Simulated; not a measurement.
# Ba3Ga4Y4, a composed functional: a self-consistent calculation at fixed positions

Program: an electronic-structure code (development build), plane waves with its own PAW datasets. The cell is a known structure type with other elements put in, at an estimated volume. It was generated, and needn't be a real material.

## Input

Lengths are in Å, energies in eV and positions fractional. Keys for the starting density, mixing and convergence are left out.

```yaml
crystal:
  lattice:
    - [0.0, 7.68084, 0.0]
    - [5.036044, 0.0, 0.0]
    - [2.518022, 3.84042, -8.374669]
  atoms:
    - { symbol: Ba, position: [0.0, 0.0, 0.0] }
    - { symbol: Ba, position: [0.6315, 0.1315, 0.737] }
    - { symbol: Ba, position: [0.3685, 0.8685, 0.263] }
    - { symbol: Ga, position: [0.67334, 0.5, 0.0] }
    - { symbol: Ga, position: [0.32666, 0.5, 0.0] }
    - { symbol: Ga, position: [0.21219, 0.21219, 0.57562] }
    - { symbol: Ga, position: [0.78781, 0.78781, 0.42438] }
    - { symbol: "Y", position: [0.6221, 0.3211, 0.3578] }
    - { symbol: "Y", position: [0.0201, 0.3211, 0.3578] }
    - { symbol: "Y", position: [0.3779, 0.6789, 0.6422] }
    - { symbol: "Y", position: [0.9799, 0.6789, 0.6422] }
kpoints:
  mp_grid: { grid: [3, 4, 2], shift: [0.0, 0.0, 0.0] }
magnetization:
  spin_polarized: false
scf:
  occupations: { method: gaussian, width: 0.0891 }
  lower_state_search: "off"
hamiltonian:
  pseudopotentials: { kind: paw }
  xc: { exchange: r2scan, correlation: pbesol }
basis:
  ecutwfc: 500
```

## Result

- Free energy: -48574.2764 eV per cell, -4415.8433 eV per atom (its zero depends on the PAW datasets)
- Energy extrapolated to zero smearing: -48574.2535 eV per cell
- Valence electrons: 126
- k-points at the start of the run: 14
- Spin: not polarised

Electrons near each atom are the smooth valence density's integral over a sphere (radii in Å: Ba 1.40, Ga 1.40, Y 1.40). The spheres may overlap, only waves up to 11 Å⁻¹ are summed, and the values aren't ionic charges.

| Atom | Electrons |
|---|---|
| Ba 1 | 7.35 |
| Ba 2 | 7.44 |
| Ba 3 | 7.44 |
| Ga 4 | 11.95 |
| Ga 5 | 11.95 |
| Ga 6 | 12.25 |
| Ga 7 | 12.25 |
| Y 8 | 8.93 |
| Y 9 | 8.93 |
| Y 10 | 8.93 |
| Y 11 | 8.93 |

Long-wave Fourier components of the smooth valence density, as its integral over the cell times exp(-iG·r), in electrons:

| h k l | d, Å | Re | Im |
|---|---|---|---|
| 0 0 1 | 8.375 | -14.6 | 0.00 |
| 1 0 0 | 6.982 | -3.27 | 0.00 |
| 1 0 1 | 6.982 | -3.27 | 0.00 |
| 0 1 0 | 4.823 | -16.0 | 0.00 |
| 0 1 1 | 4.823 | -16.0 | 0.00 |
| 1 0 2 | 4.516 | -18.6 | 0.00 |
| 1 0 -1 | 4.516 | -18.6 | 0.00 |
| 1 1 1 | 4.212 | 17.0 | 0.00 |
| 1 -1 0 | 4.212 | 17.0 | 0.00 |
| 0 0 2 | 4.187 | 22.7 | 0.00 |
| 2 0 1 | 3.840 | 2.38 | 0.00 |
| 1 1 0 | 3.763 | 1.89 | 0.00 |
| 1 1 2 | 3.763 | 1.89 | 0.00 |
| 1 -1 1 | 3.763 | 1.90 | 0.00 |

This state isn't known to be the ground state.
